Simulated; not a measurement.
# Yb4Rh4Al4, LDA: a self-consistent calculation at fixed positions

Program: an electronic-structure code (development build), plane waves with its own PAW datasets. The cell is strained, with displaced atoms. It was generated, and needn't be a real material.

## Input

Lengths are in Å, energies in eV and positions fractional. Keys for the starting density, mixing and convergence are left out.

```yaml
crystal:
  lattice:
    - [6.747718, -0.003636, -0.015394]
    - [-0.002219, 4.093306, 0.026228]
    - [-0.017971, 0.050174, 7.781083]
  atoms:
    - { symbol: Yb, position: [0.029639, 0.260577, 0.694781] }
    - { symbol: Yb, position: [0.460338, 0.761133, 0.164283] }
    - { symbol: Yb, position: [0.543164, 0.263024, 0.808531] }
    - { symbol: Yb, position: [0.95652, 0.765722, 0.323355] }
    - { symbol: Rh, position: [0.26125, 0.243707, 0.378321] }
    - { symbol: Rh, position: [0.199575, 0.76134, 0.862693] }
    - { symbol: Rh, position: [0.767602, 0.264346, 0.129277] }
    - { symbol: Rh, position: [0.755899, 0.749865, 0.629477] }
    - { symbol: Al, position: [0.145041, 0.249561, 0.069151] }
    - { symbol: Al, position: [0.368295, 0.752605, 0.56824] }
    - { symbol: Al, position: [0.634227, 0.251299, 0.432556] }
    - { symbol: Al, position: [0.860224, 0.775873, 0.927342] }
kpoints:
  mp_grid: { grid: [3, 5, 3], shift: [0.5, 0.5, 0.5] }
magnetization:
  spin_polarized: false
scf:
  occupations: { method: fermi_dirac }
  lower_state_search: "off"
hamiltonian:
  pseudopotentials: { kind: paw }
  xc: lda
basis:
  ecutwfc: 420
```

## Result

- Free energy: -81418.2313 eV per cell, -6784.8526 eV per atom (its zero depends on the PAW datasets)
- Energy extrapolated to zero smearing: -81417.9780 eV per cell
- Valence electrons: 176
- k-points at the start of the run: 23
- Spin: not polarised

Electrons near each atom are the smooth valence density's integral over a sphere (radii in Å: Yb 1.40, Rh 1.40, Al 1.40). The spheres may overlap, only waves up to 11 Å⁻¹ are summed, and the values aren't ionic charges.

| Atom | Electrons |
|---|---|
| Yb 1 | 22.35 |
| Yb 2 | 22.18 |
| Yb 3 | 22.21 |
| Yb 4 | 22.24 |
| Rh 5 | 16.44 |
| Rh 6 | 16.57 |
| Rh 7 | 16.46 |
| Rh 8 | 16.54 |
| Al 9 | 2.32 |
| Al 10 | 2.27 |
| Al 11 | 2.30 |
| Al 12 | 2.53 |

Long-wave Fourier components of the smooth valence density, as its integral over the cell times exp(-iG·r), in electrons:

| h k l | d, Å | Re | Im |
|---|---|---|---|
| 0 0 1 | 7.780 | 0.81 | 3.82 |
| 1 0 0 | 6.748 | 6.11 | 3.00 |
| 1 0 -1 | 5.109 | -23.9 | -3.71 |
| 1 0 1 | 5.086 | -25.2 | 2.85 |
| 0 1 0 | 4.093 | 0.90 | -0.03 |
| 0 0 2 | 3.890 | -48.6 | -1.08 |
| 0 1 1 | 3.642 | 27.6 | -3.13 |
| 0 1 -1 | 3.603 | -28.9 | 4.90 |
| 1 -1 0 | 3.501 | 0.63 | -5.54 |
| 1 1 0 | 3.498 | 1.25 | 0.94 |
| 1 0 -2 | 3.377 | -35.2 | -9.13 |
| 2 0 0 | 3.374 | 16.8 | 0.22 |
| 1 0 2 | 3.364 | 27.9 | 5.30 |
| 1 -1 -1 | 3.209 | -38.2 | 3.56 |

This state isn't known to be the ground state.
